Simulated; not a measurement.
# Sc6Ir2C8, a composed functional: a self-consistent calculation at fixed positions

Program: an electronic-structure code (development build), plane waves with its own PAW datasets. The cell is a known structure type with other elements put in, at an estimated volume. It was generated, and needn't be a real material.

## Input

Lengths are in Å, energies in eV and positions fractional. Keys for the starting density, mixing and convergence are left out.

```yaml
crystal:
  lattice:
    - [0.0, 4.51690311, 0.0]
    - [6.4421449, -2.25845155, 0.0]
    - [1.74152955, 0.0, -6.46879959]
  atoms:
    - { symbol: Sc, position: [0.5, 0.0, 0.0] }
    - { symbol: Sc, position: [0.5, 0.0, 0.5] }
    - { symbol: Sc, position: [0.18996, 0.37992, 0.9041] }
    - { symbol: Sc, position: [0.81004, 0.62008, 0.0959] }
    - { symbol: Sc, position: [0.19208, 0.38416, 0.4024] }
    - { symbol: Sc, position: [0.80792, 0.61584, 0.5976] }
    - { symbol: Ir, position: [0.99968, 0.99936, 0.7379] }
    - { symbol: Ir, position: [0.00032, 0.00064, 0.2621] }
    - { symbol: C, position: [0.7906, 0.2568, 0.685] }
    - { symbol: C, position: [0.5338, 0.7432, 0.315] }
    - { symbol: C, position: [0.2094, 0.7432, 0.315] }
    - { symbol: C, position: [0.4662, 0.2568, 0.685] }
    - { symbol: C, position: [0.5326, 0.7414, 0.814] }
    - { symbol: C, position: [0.7912, 0.2586, 0.186] }
    - { symbol: C, position: [0.4674, 0.2586, 0.186] }
    - { symbol: C, position: [0.2088, 0.7414, 0.814] }
kpoints:
  mp_grid: { grid: [4, 3, 3], shift: [0.0, 0.0, 0.0] }
magnetization:
  spin_polarized: false
scf:
  occupations: { method: tetrahedron }
  lower_state_search: "off"
hamiltonian:
  pseudopotentials: { kind: paw }
  xc: { exchange: b88, correlation: none }
basis:
  ecutwfc: 420
```

## Result

- Free energy: -38366.0130 eV per cell, -2397.8758 eV per atom (its zero depends on the PAW datasets)
- Valence electrons: 132
- k-points at the start of the run: 19
- Spin: not polarised

Electrons near each atom are the smooth valence density's integral over a sphere (radii in Å: Sc 1.40, Ir 1.40, C 1.06). The spheres may overlap, only waves up to 11 Å⁻¹ are summed, and the values aren't ionic charges.

| Atom | Electrons |
|---|---|
| Sc 1 | 9.89 |
| Sc 2 | 9.99 |
| Sc 3 | 9.82 |
| Sc 4 | 9.82 |
| Sc 5 | 9.85 |
| Sc 6 | 9.85 |
| Ir 7 | 16.25 |
| Ir 8 | 16.25 |
| C 9 | 4.12 |
| C 10 | 4.12 |
| C 11 | 4.12 |
| C 12 | 4.12 |
| C 13 | 4.12 |
| C 14 | 4.12 |
| C 15 | 4.12 |
| C 16 | 4.12 |

Long-wave Fourier components of the smooth valence density, as its integral over the cell times exp(-iG·r), in electrons:

| h k l | d, Å | Re | Im |
|---|---|---|---|
| 0 0 1 | 6.469 | -2.25 | 0.00 |
| 0 1 0 | 6.221 | 19.4 | 0.00 |
| 0 1 1 | 5.212 | -2.06 | 0.00 |
| 1 -1 0 | 4.246 | 12.5 | 0.00 |
| 1 0 0 | 4.246 | 12.5 | 0.00 |
| 0 1 -1 | 3.995 | -1.75 | 0.00 |
| 1 -1 -1 | 3.703 | -1.75 | 0.00 |
| 1 0 1 | 3.703 | -1.75 | 0.00 |
| 1 0 -1 | 3.413 | -1.32 | 0.00 |
| 1 -1 1 | 3.413 | -1.32 | 0.00 |
| 0 0 2 | 3.234 | -12.1 | 0.00 |
| 0 1 2 | 3.234 | -11.3 | 0.00 |
| 0 2 1 | 3.140 | -1.97 | 0.00 |
| 0 2 0 | 3.110 | 16.4 | 0.00 |

This state isn't known to be the ground state.
